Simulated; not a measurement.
# Lu2Br2I2, r2SCAN: a self-consistent calculation at fixed positions

Program: an electronic-structure code (development build), plane waves with its own PAW datasets. The cell is a known structure type with other elements put in, at an estimated volume. It was generated, and needn't be a real material.

## Input

Lengths are in Å, energies in eV and positions fractional. Keys for the starting density, mixing and convergence are left out.

```yaml
crystal:
  lattice:
    - [4.420137, 0.0, 0.0]
    - [0.0, 4.420137, 0.0]
    - [0.0, 0.0, 9.808699]
  atoms:
    - { symbol: Lu, position: [0.75, 0.75, 0.36724] }
    - { symbol: Lu, position: [0.25, 0.25, 0.63276] }
    - { symbol: Br, position: [0.25, 0.25, 0.1718] }
    - { symbol: Br, position: [0.75, 0.75, 0.8282] }
    - { symbol: I, position: [0.75, 0.25, 0.5] }
    - { symbol: I, position: [0.25, 0.75, 0.5] }
kpoints:
  mp_grid: { grid: [4, 4, 2], shift: [0.0, 0.0, 0.5] }
magnetization:
  spin_polarized: false
scf:
  occupations: { method: fermi_dirac }
  lower_state_search: "off"
hamiltonian:
  pseudopotentials: { kind: paw }
  xc: r2scan
basis:
  ecutwfc: 500
```

## Result

- Free energy: -50126.7151 eV per cell, -8354.4525 eV per atom (its zero depends on the PAW datasets)
- Energy extrapolated to zero smearing: -50126.6142 eV per cell
- Valence electrons: 98
- k-points at the start of the run: 6
- Spin: not polarised

Electrons near each atom are the smooth valence density's integral over a sphere (radii in Å: Lu 1.40, Br 1.40, I 1.40). The spheres may overlap, only waves up to 11 Å⁻¹ are summed, and the values aren't ionic charges.

| Atom | Electrons |
|---|---|
| Lu 1 | 23.43 |
| Lu 2 | 23.43 |
| Br 3 | 6.00 |
| Br 4 | 6.00 |
| I 5 | 15.75 |
| I 6 | 15.75 |

Long-wave Fourier components of the smooth valence density, as its integral over the cell times exp(-iG·r), in electrons:

| h k l | d, Å | Re | Im |
|---|---|---|---|
| 0 0 1 | 9.809 | -57.8 | 0.00 |
| 0 0 2 | 4.904 | 17.9 | 0.00 |
| 0 1 1 | 4.030 | 21.4 | 0.00 |
| 0 1 -1 | 4.030 | -21.4 | 0.00 |
| 1 0 1 | 4.030 | 21.4 | 0.00 |
| 1 0 -1 | 4.030 | -21.4 | 0.00 |
| 0 1 2 | 3.283 | -41.7 | 0.00 |
| 0 1 -2 | 3.283 | 41.7 | 0.00 |
| 1 0 2 | 3.283 | -41.7 | 0.00 |
| 1 0 -2 | 3.283 | 41.7 | 0.00 |
| 0 0 3 | 3.270 | 0.54 | 0.00 |
| 1 1 0 | 3.126 | -20.5 | 0.00 |
| 1 -1 0 | 3.126 | 20.5 | 0.00 |
| 1 1 1 | 2.978 | 0.47 | 0.00 |

This state isn't known to be the ground state.
